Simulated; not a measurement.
# YS, BLYP: a self-consistent calculation at fixed positions

Program: an electronic-structure code (development build), plane waves with its own PAW datasets. The cell is a known structure type with other elements put in, at an estimated volume. It was generated, and needn't be a real material.

## Input

Lengths are in Å, energies in eV and positions fractional. Keys for the starting density, mixing and convergence are left out.

```yaml
crystal:
  lattice:
    - [0.0, 2.827964, 2.827964]
    - [2.827964, 0.0, 2.827964]
    - [2.827964, 2.827964, 0.0]
  atoms:
    - { symbol: "Y", position: [0.0, 0.0, 0.0] }
    - { symbol: S, position: [0.5, 0.5, 0.5] }
kpoints:
  mp_grid: { grid: [6, 6, 6], shift: [0.0, 0.0, 0.0] }
magnetization:
  spin_polarized: false
scf:
  occupations: { method: fermi_dirac, width: 0.0999 }
  lower_state_search: "off"
hamiltonian:
  pseudopotentials: { kind: paw }
  xc: blyp
basis:
  ecutwfc: 420
```

## Result

- Free energy: -4771.8958 eV per cell, -2385.9479 eV per atom (its zero depends on the PAW datasets)
- Energy extrapolated to zero smearing: -4771.8853 eV per cell
- Valence electrons: 17
- k-points at the start of the run: 16
- Spin: not polarised

Electrons near each atom are the smooth valence density's integral over a sphere (radii in Å: Y 1.40, S 1.32). The spheres may overlap, only waves up to 11 Å⁻¹ are summed, and the values aren't ionic charges.

| Atom | Electrons |
|---|---|
| Y 1 | 8.90 |
| S 2 | 5.49 |

Long-wave Fourier components of the smooth valence density, as its integral over the cell times exp(-iG·r), in electrons:

| h k l | d, Å | Re | Im |
|---|---|---|---|
| 0 0 1 | 3.265 | 2.68 | 0.00 |
| 0 1 0 | 3.265 | 2.68 | 0.00 |
| 1 0 0 | 3.265 | 2.68 | 0.00 |
| 1 1 1 | 3.265 | 2.68 | 0.00 |
| 0 1 1 | 2.828 | 7.31 | 0.00 |
| 1 0 1 | 2.828 | 7.31 | 0.00 |
| 1 1 0 | 2.828 | 7.31 | 0.00 |
| 0 1 -1 | 2.000 | 3.65 | 0.00 |
| 1 0 -1 | 2.000 | 3.65 | 0.00 |
| 1 1 2 | 2.000 | 3.65 | 0.00 |
| 1 2 1 | 2.000 | 3.65 | 0.00 |
| 1 -1 0 | 2.000 | 3.65 | 0.00 |
| 2 1 1 | 2.000 | 3.65 | 0.00 |
| 1 1 -1 | 1.705 | 1.71 | 0.00 |

This state isn't known to be the ground state.
